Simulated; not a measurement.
# EuO, a composed functional: a self-consistent calculation at fixed positions

Program: an electronic-structure code (development build), plane waves with its own PAW datasets. The cell is a known structure type with other elements put in, at an estimated volume. It was generated, and needn't be a real material.

## Input

Lengths are in Å, energies in eV and positions fractional. Keys for the starting density, mixing and convergence are left out.

```yaml
crystal:
  lattice:
    - [0.0, 2.619973, 2.619973]
    - [2.619973, 0.0, 2.619973]
    - [2.619973, 2.619973, 0.0]
  atoms:
    - { symbol: Eu, position: [0.0, 0.0, 0.0], spin: 7.0 }
    - { symbol: O, position: [0.5, 0.5, 0.5] }
kpoints:
  mp_grid: { grid: [6, 6, 6], shift: [0, 0, 0] }
magnetization:
  spin_polarized: true
scf:
  occupations: { method: fermi_dirac }
hamiltonian:
  pseudopotentials: { kind: paw }
  xc:
    exchange: pbe
    correlation: pbe
    exx: { coeff: 0.331, omega: 0.25 }
basis:
  ecutwfc: 420
```

## Result

- Free energy: -9339.6005 eV per cell, -4669.8002 eV per atom (its zero depends on the PAW datasets)
- Energy extrapolated to zero smearing: -9339.6004 eV per cell
- Valence electrons: 23
- k-points at the start of the run: 16
- Spin: collinear
- Total spin moment of the cell: about 7.0 μB

Electrons near each atom are the smooth valence density's integral over a sphere (radii in Å: Eu 1.40, O 0.95). The spheres may overlap, only waves up to 11 Å⁻¹ are summed, and the values aren't ionic charges. The spin moments are the program's own, from other spheres that don't overlap.

| Atom | Electrons | Spin moment, μB |
|---|---|---|
| Eu 1 | 14.89 | 6.83 |
| O 2 | 5.64 | -0.07 |

Long-wave Fourier components of the smooth valence density, as its integral over the cell times exp(-iG·r), in electrons:

| h k l | d, Å | Re | Im |
|---|---|---|---|
| 0 0 1 | 3.025 | 5.29 | 0.00 |
| 0 1 0 | 3.025 | 5.29 | 0.00 |
| 1 0 0 | 3.025 | 5.29 | 0.00 |
| 1 1 1 | 3.025 | 5.29 | 0.00 |
| 0 1 1 | 2.620 | 12.9 | 0.00 |
| 1 0 1 | 2.620 | 12.9 | 0.00 |
| 1 1 0 | 2.620 | 12.9 | 0.00 |
| 1 2 1 | 1.853 | 7.95 | 0.00 |
| 2 1 1 | 1.853 | 7.95 | 0.00 |
| 0 1 -1 | 1.853 | 7.95 | 0.00 |
| 1 0 -1 | 1.853 | 7.95 | 0.00 |
| 1 1 2 | 1.853 | 7.95 | 0.00 |
| 1 -1 0 | 1.853 | 7.95 | 0.00 |
| 0 1 2 | 1.580 | 1.89 | 0.00 |

A later search on this cell and these settings reached a state 35 meV per atom lower, so the state above isn't the ground state.
